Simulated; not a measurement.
# Hf8O16, PBE +U: a self-consistent calculation at fixed positions

Program: an electronic-structure code (development build), plane waves with its own PAW datasets. The cell is a crystal's, with a point defect. It was generated, and needn't be a real material.

## Input

Lengths are in Å, energies in eV and positions fractional. Keys for the starting density, mixing and convergence are left out.

```yaml
crystal:
  lattice:
    - [0.0, 5.15150608, 5.15150608]
    - [5.15150608, 0.0, 5.15150608]
    - [5.15150608, 5.15150608, 0.0]
  atoms:
    - { symbol: Hf, position: [0.007369132, 0.007369132, 0.007369132] }
    - { symbol: Hf, position: [0.007369132, 0.007369132, 0.477892603] }
    - { symbol: Hf, position: [0.007369132, 0.477892603, 0.007369132] }
    - { symbol: Hf, position: [0.0, 0.5, 0.5] }
    - { symbol: Hf, position: [0.477892603, 0.007369132, 0.007369132] }
    - { symbol: Hf, position: [0.5, 0.0, 0.5] }
    - { symbol: Hf, position: [0.5, 0.5, 0.0] }
    - { symbol: Hf, position: [0.5, 0.5, 0.5] }
    - { symbol: O, position: [0.125, 0.125, 0.125] }
    - { symbol: O, position: [0.125, 0.125, 0.625] }
    - { symbol: O, position: [0.125, 0.625, 0.125] }
    - { symbol: O, position: [0.125, 0.625, 0.625] }
    - { symbol: O, position: [0.625, 0.125, 0.125] }
    - { symbol: O, position: [0.625, 0.125, 0.625] }
    - { symbol: O, position: [0.625, 0.625, 0.125] }
    - { symbol: O, position: [0.625, 0.625, 0.625] }
    - { symbol: O, position: [0.375, 0.375, 0.375] }
    - { symbol: O, position: [0.375, 0.375, 0.875] }
    - { symbol: O, position: [0.375, 0.875, 0.375] }
    - { symbol: O, position: [0.375, 0.875, 0.875] }
    - { symbol: O, position: [0.875, 0.375, 0.375] }
    - { symbol: O, position: [0.875, 0.375, 0.875] }
    - { symbol: O, position: [0.875, 0.875, 0.375] }
    - { symbol: O, position: [0.875, 0.875, 0.875], spin: 1.0 }
kpoints:
  mp_grid: { grid: [3, 3, 3], shift: [0.0, 0.0, 0.0] }
magnetization:
  spin_polarized: true
scf:
  occupations: { method: fermi_dirac, width: 0.0134 }
hamiltonian:
  pseudopotentials: { kind: paw }
  xc: pbe
  hubbard:
    projectors: all-electron-ortho-atomic
    sites: [{ species: O, l: p, u_eff: 8.81 }]
basis:
  ecutwfc: 420
total_charge: 1
```

## Result

- Free energy: -134850.0982 eV per cell, -5618.7541 eV per atom (its zero depends on the PAW datasets)
- Energy extrapolated to zero smearing: -134850.0982 eV per cell
- Valence electrons: 303
- k-points at the start of the run: 14 (the crystal's symmetry wasn't imposed)
- Spin: collinear

Electrons near each atom are the smooth valence density's integral over a sphere (radii in Å: Hf 1.40, O 0.95). The spheres may overlap, only waves up to 11 Å⁻¹ are summed, and the values aren't ionic charges. The spin moments are the program's own, from other spheres that don't overlap.

| Atom | Electrons | Spin moment, μB |
|---|---|---|
| Hf 1 | 23.79 | 0.00 |
| Hf 2 | 23.79 | 0.00 |
| Hf 3 | 23.79 | 0.00 |
| Hf 4 | 23.73 | 0.00 |
| Hf 5 | 23.79 | 0.00 |
| Hf 6 | 23.73 | 0.00 |
| Hf 7 | 23.73 | 0.00 |
| Hf 8 | 23.73 | 0.00 |
| O 9 | 6.02 | 0.01 |
| O 10 | 5.88 | 0.00 |
| O 11 | 5.88 | 0.00 |
| O 12 | 5.87 | 0.05 |
| O 13 | 5.87 | 0.05 |
| O 14 | 5.88 | 0.00 |
| O 15 | 5.88 | 0.00 |
| O 16 | 5.89 | 0.00 |
| O 17 | 5.89 | 0.01 |
| O 18 | 5.91 | 0.00 |
| O 19 | 5.91 | 0.00 |
| O 20 | 5.91 | 0.00 |
| O 21 | 5.91 | 0.00 |
| O 22 | 5.91 | 0.00 |
| O 23 | 5.91 | 0.00 |
| O 24 | 5.56 | 0.84 |

Long-wave Fourier components of the smooth valence density, as its integral over the cell times exp(-iG·r), in electrons:

| h k l | d, Å | Re | Im |
|---|---|---|---|
| 0 0 1 | 5.948 | -0.08 | -6.36 |
| 0 1 0 | 5.948 | -0.08 | -6.36 |
| 1 0 0 | 5.948 | -0.08 | -6.36 |
| 1 1 1 | 5.948 | 0.08 | -6.36 |
| 0 1 1 | 5.152 | 0.00 | -8.09 |
| 1 0 1 | 5.152 | 0.00 | -8.22 |
| 1 1 0 | 5.152 | 0.00 | -8.22 |
| 0 1 -1 | 3.643 | 0.25 | 0.00 |
| 1 0 -1 | 3.643 | 0.39 | 0.00 |
| 1 1 2 | 3.643 | -0.39 | 0.00 |
| 1 2 1 | 3.643 | -0.39 | 0.00 |
| 1 -1 0 | 3.643 | 0.39 | 0.00 |
| 2 1 1 | 3.643 | -0.25 | 0.00 |
| 0 1 2 | 3.107 | -0.64 | -1.76 |

This state isn't known to be the ground state.
